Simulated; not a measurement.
# Au4P6, r2SCAN: a self-consistent calculation at fixed positions

Program: an electronic-structure code (development build), plane waves with its own PAW datasets. The cell matches entry 2105391 of the Crystallography Open Database, at 1.033 times its volume per atom.

## Input

Lengths are in Å, energies in eV and positions fractional. Keys for the starting density, mixing and convergence are left out.

```yaml
crystal:
  lattice:
    - [5.926338, 0.0, 0.0]
    - [2.963169, -7.297493, 0.0]
    - [1.4905, 0.0, -4.483215]
  atoms:
    - { symbol: Au, position: [0.1086, 0.7828, 0.0] }
    - { symbol: Au, position: [0.8914, 0.2172, 0.0] }
    - { symbol: Au, position: [0.5, 0.5, 0.5] }
    - { symbol: Au, position: [0.0, 0.5, 0.5] }
    - { symbol: P, position: [0.6848, 0.0, 0.526] }
    - { symbol: P, position: [0.3152, 0.0, 0.474] }
    - { symbol: P, position: [0.5526, 0.2422, 0.8188] }
    - { symbol: P, position: [0.2052, 0.2422, 0.1812] }
    - { symbol: P, position: [0.4474, 0.7578, 0.1812] }
    - { symbol: P, position: [0.7948, 0.7578, 0.8188] }
kpoints:
  mp_grid: { grid: [4, 3, 4], shift: [0.5, 0.5, 0.5] }
magnetization:
  spin_polarized: false
scf:
  occupations: { method: gaussian, width: 0.0129 }
  lower_state_search: "off"
hamiltonian:
  pseudopotentials: { kind: paw }
  xc: r2scan
basis:
  ecutwfc: 500
```

## Result

- Free energy: -57210.6459 eV per cell, -5721.0646 eV per atom (its zero depends on the PAW datasets)
- Energy extrapolated to zero smearing: -57210.6459 eV per cell
- Valence electrons: 106
- k-points at the start of the run: 24
- Spin: not polarised

Electrons near each atom are the smooth valence density's integral over a sphere (radii in Å: Au 1.40, P 1.39). The spheres may overlap, only waves up to 11 Å⁻¹ are summed, and the values aren't ionic charges.

| Atom | Electrons |
|---|---|
| Au 1 | 17.96 |
| Au 2 | 17.96 |
| Au 3 | 17.96 |
| Au 4 | 17.96 |
| P 5 | 4.70 |
| P 6 | 4.70 |
| P 7 | 4.94 |
| P 8 | 4.94 |
| P 9 | 4.94 |
| P 10 | 4.94 |

Long-wave Fourier components of the smooth valence density, as its integral over the cell times exp(-iG·r), in electrons:

| h k l | d, Å | Re | Im |
|---|---|---|---|
| 0 1 0 | 7.298 | -18.6 | 0.00 |
| 1 0 0 | 5.248 | 17.5 | 0.00 |
| 1 1 0 | 5.248 | 17.5 | 0.00 |
| 0 0 1 | 4.483 | -0.88 | 0.00 |
| 1 0 1 | 4.048 | 15.7 | 0.00 |
| 1 1 1 | 4.048 | 15.7 | 0.00 |
| 0 1 1 | 3.820 | 28.8 | 0.00 |
| 0 1 -1 | 3.820 | 28.8 | 0.00 |
| 1 2 0 | 3.679 | -11.5 | 0.00 |
| 1 -1 0 | 3.679 | -11.5 | 0.00 |
| 0 2 0 | 3.649 | -2.44 | 0.00 |
| 1 2 1 | 3.185 | -5.34 | 0.00 |
| 1 -1 1 | 3.185 | -5.34 | 0.00 |
| 1 0 -1 | 3.000 | 23.1 | 0.00 |

This state isn't known to be the ground state.
